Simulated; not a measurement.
# Hg2P2S2, a composed functional: a self-consistent calculation at fixed positions

Program: an electronic-structure code (development build), plane waves with its own PAW datasets. The cell is a known structure type with other elements put in, then strained and with its atoms displaced. It was generated, and needn't be a real material.

## Input

Lengths are in Å, energies in eV and positions fractional. Keys for the starting density, mixing and convergence are left out.

```yaml
crystal:
  lattice:
    - [0.024605, 0.014871, 5.033437]
    - [3.753683, -0.033614, 0.017903]
    - [1.806462, 6.192088, -2.489072]
  atoms:
    - { symbol: Hg, position: [0.606452, 0.921654, 0.240717] }
    - { symbol: Hg, position: [0.340028, 0.035963, 0.721031] }
    - { symbol: P, position: [0.352155, 0.383435, 0.985778] }
    - { symbol: P, position: [0.766061, 0.43754, 0.024784] }
    - { symbol: S, position: [0.22799, 0.765448, 0.454249] }
    - { symbol: S, position: [0.755813, 0.215796, 0.583105] }
kpoints:
  mp_grid: { grid: [3, 3, 2], shift: [0, 0, 0] }
magnetization:
  spin_polarized: false
scf:
  occupations: { method: fermi_dirac }
hamiltonian:
  pseudopotentials: { kind: paw }
  xc: { exchange: pbe, correlation: pbe, exx: { coeff: 0.339 } }
basis:
  ecutwfc: 420
```

## Result

The hybrid ran on the mesh above. Its free energy and density were then corrected to a 4×5×3 mesh, by adding the change that a PBE run showed between the two meshes.

- Free energy: -30940.5925 eV per cell, -5156.7654 eV per atom (its zero depends on the PAW datasets)
- Valence electrons: 62
- k-points at the start of the run: 10
- Spin: not polarised

Electrons near each atom are the smooth valence density's integral over a sphere (radii in Å: Hg 1.40, P 1.39, S 1.32). The spheres may overlap, only waves up to 11 Å⁻¹ are summed, and the values aren't ionic charges.

| Atom | Electrons |
|---|---|
| Hg 1 | 18.83 |
| Hg 2 | 18.87 |
| P 3 | 5.26 |
| P 4 | 4.59 |
| S 5 | 5.38 |
| S 6 | 5.16 |

Long-wave Fourier components of the smooth valence density, as its integral over the cell times exp(-iG·r), in electrons:

| h k l | d, Å | Re | Im |
|---|---|---|---|
| 0 0 1 | 6.215 | -3.59 | 0.59 |
| 1 0 0 | 4.675 | -22.1 | -2.96 |
| 1 0 -1 | 4.655 | -22.2 | 0.15 |
| 0 1 0 | 3.611 | 23.4 | 1.02 |
| 0 1 1 | 3.575 | 5.74 | -0.36 |
| 1 0 1 | 3.209 | 16.2 | 6.23 |
| 1 0 -2 | 3.189 | 14.0 | -1.97 |
| 0 0 2 | 3.108 | -17.4 | -7.21 |
| 1 1 0 | 3.023 | -15.6 | -5.86 |
| 1 -1 -1 | 2.995 | -16.2 | 0.98 |
| 0 1 -1 | 2.807 | -14.3 | -2.21 |
| 0 1 2 | 2.757 | -25.8 | -8.91 |
| 1 1 -1 | 2.730 | -12.2 | -2.32 |
| 1 -1 0 | 2.717 | -11.8 | -1.31 |

This state isn't known to be the ground state.
